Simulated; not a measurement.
# Co4Pr4Al2, a composed functional: a self-consistent calculation at fixed positions

Program: an electronic-structure code (development build), plane waves with its own PAW datasets. The cell is disordered. It was generated, and needn't be a real material.

## Input

Lengths are in Å, energies in eV and positions fractional. Keys for the starting density, mixing and convergence are left out.

```yaml
crystal:
  lattice:
    - [6.324269, -0.032773, 0.723604]
    - [-0.616395, 5.920415, -0.454884]
    - [-0.351335, 0.705209, 5.968396]
  atoms:
    - { symbol: Co, position: [0.645706, 0.779588, 0.861893] }
    - { symbol: Co, position: [0.049895, 0.986267, 0.188975] }
    - { symbol: Co, position: [0.970808, 0.421346, 0.758312] }
    - { symbol: Co, position: [0.59269, 0.371662, 0.848914] }
    - { symbol: Pr, position: [0.836625, 0.528603, 0.201709] }
    - { symbol: Pr, position: [0.289124, 0.010626, 0.764812] }
    - { symbol: Pr, position: [0.585016, 0.010516, 0.269419] }
    - { symbol: Pr, position: [0.356624, 0.514633, 0.48379] }
    - { symbol: Al, position: [0.223056, 0.372964, 0.045607] }
    - { symbol: Al, position: [0.966467, 0.778437, 0.552105] }
kpoints:
  mp_grid: { grid: [3, 3, 3], shift: [0.0, 0.0, 0.5] }
magnetization:
  spin_polarized: false
scf:
  occupations: { method: fermi_dirac, width: 0.0215 }
  lower_state_search: "off"
hamiltonian:
  pseudopotentials: { kind: paw }
  xc: { exchange: { rpbe: 0.81, pbe: 0.19 }, correlation: pbe }
basis:
  ecutwfc: 420
```

## Result

- Free energy: -49365.0316 eV per cell, -4936.5032 eV per atom (its zero depends on the PAW datasets)
- Energy extrapolated to zero smearing: -49364.9910 eV per cell
- Valence electrons: 126
- k-points at the start of the run: 14
- Spin: not polarised

Electrons near each atom are the smooth valence density's integral over a sphere (radii in Å: Co 1.39, Pr 1.40, Al 1.40). The spheres may overlap, only waves up to 11 Å⁻¹ are summed, and the values aren't ionic charges.

| Atom | Electrons |
|---|---|
| Co 1 | 16.37 |
| Co 2 | 16.41 |
| Co 3 | 16.53 |
| Co 4 | 16.57 |
| Pr 5 | 10.59 |
| Pr 6 | 10.57 |
| Pr 7 | 10.47 |
| Pr 8 | 10.52 |
| Al 9 | 2.24 |
| Al 10 | 2.26 |

Long-wave Fourier components of the smooth valence density, as the integral over the cell of the density times exp(-iG·r), in electrons:

| h k l | d, Å | Re | Im |
|---|---|---|---|
| 1 0 0 | 6.311 | -2.37 | 13.5 |
| 0 0 1 | 6.003 | 18.6 | 15.1 |
| 0 1 0 | 5.921 | -7.01 | -0.02 |
| 1 -1 0 | 4.600 | 5.96 | -10.4 |
| 1 0 1 | 4.486 | -4.73 | 3.08 |
| 0 1 1 | 4.332 | 11.6 | -22.8 |
| 1 0 -1 | 4.225 | 3.50 | 29.6 |
| 0 1 -1 | 4.107 | -1.59 | 24.1 |
| 1 1 0 | 4.082 | -5.93 | -16.7 |
| 1 -1 1 | 3.655 | 6.58 | -19.2 |
| 1 -1 -1 | 3.647 | 8.80 | -1.44 |
| 1 1 1 | 3.501 | 11.6 | -25.3 |
| 1 1 -1 | 3.263 | -14.4 | 2.93 |
| 2 0 0 | 3.155 | 17.9 | -18.7 |

This state isn't known to be the ground state. Spin polarisation was switched off, and a magnetic state may lie much lower.
